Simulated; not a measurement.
# Ca2Mo2O8, r2SCAN: a self-consistent calculation at fixed positions

Program: an electronic-structure code (development build), plane waves with its own PAW datasets. The cell is strained, with displaced atoms. It was generated, and needn't be a real material.

## Input

Lengths are in Å, energies in eV and positions fractional. Keys for the starting density, mixing and convergence are left out.

```yaml
crystal:
  lattice:
    - [-2.46511083, 5.50025356, 2.58133509]
    - [2.44607986, -5.47015212, 2.58115414]
    - [2.56314836, 5.51598485, -2.5162359]
  atoms:
    - { symbol: Ca, position: [0.60649799, 0.23921202, 0.84827652] }
    - { symbol: Ca, position: [0.38784675, 0.75251297, 0.14701736] }
    - { symbol: Mo, position: [0.13383033, 0.25097959, 0.3725398] }
    - { symbol: Mo, position: [0.87433288, 0.74596923, 0.62631349] }
    - { symbol: O, position: [0.1756733, 0.12703985, 0.87685477] }
    - { symbol: O, position: [0.75357497, 0.38251569, 0.55944095] }
    - { symbol: O, position: [0.82569065, 0.88149649, 0.13047042] }
    - { symbol: O, position: [0.25277575, 0.61914473, 0.44437173] }
    - { symbol: O, position: [0.02481382, 0.31771724, 0.71629155] }
    - { symbol: O, position: [0.41031561, 0.19809227, 0.22689305] }
    - { symbol: O, position: [0.95653908, 0.6816455, 0.28536281] }
    - { symbol: O, position: [0.61381378, 0.83162475, 0.7895331] }
kpoints:
  mp_grid: { grid: [4, 5, 4], shift: [0.0, 0.5, 0.0] }
magnetization:
  spin_polarized: false
scf:
  occupations: { method: gaussian, width: 0.0147 }
  lower_state_search: "off"
hamiltonian:
  pseudopotentials: { kind: paw }
  xc: r2scan
basis:
  ecutwfc: 500
```

## Result

- Free energy: -18136.9551 eV per cell, -1511.4129 eV per atom (its zero depends on the PAW datasets)
- Energy extrapolated to zero smearing: -18136.9551 eV per cell
- Valence electrons: 96
- k-points at the start of the run: 42
- Spin: not polarised

Electrons near each atom are the smooth valence density's integral over a sphere (radii in Å: Ca 1.40, Mo 1.40, O 0.95). The spheres may overlap, only waves up to 11 Å⁻¹ are summed, and the values aren't ionic charges.

| Atom | Electrons |
|---|---|
| Ca 1 | 8.61 |
| Ca 2 | 8.56 |
| Mo 3 | 14.63 |
| Mo 4 | 14.71 |
| O 5 | 5.92 |
| O 6 | 6.01 |
| O 7 | 5.90 |
| O 8 | 5.99 |
| O 9 | 5.72 |
| O 10 | 5.77 |
| O 11 | 5.73 |
| O 12 | 5.75 |

Long-wave Fourier components of the smooth valence density, as its integral over the cell times exp(-iG·r), in electrons:

| h k l | d, Å | Re | Im |
|---|---|---|---|
| 1 -1 1 | 5.507 | 2.63 | -0.44 |
| 1 0 0 | 4.695 | 9.56 | 0.71 |
| 0 1 -1 | 4.654 | 10.1 | -0.52 |
| 0 0 1 | 4.591 | -8.23 | -0.05 |
| 1 -1 0 | 4.529 | 7.69 | -0.16 |
| 0 1 0 | 3.611 | -0.01 | -0.53 |
| 1 0 -1 | 3.579 | 1.82 | -0.48 |
| 1 0 1 | 3.050 | -27.6 | 0.70 |
| 2 -1 1 | 3.008 | -6.82 | -0.54 |
| 0 1 -2 | 3.007 | -26.6 | -0.05 |
| 2 -1 0 | 2.994 | 27.0 | -0.59 |
| 1 -2 1 | 2.991 | 27.1 | -0.21 |
| 1 -1 2 | 2.987 | -6.36 | 1.51 |
| 1 -2 2 | 2.976 | -6.62 | 0.24 |

This state isn't known to be the ground state.
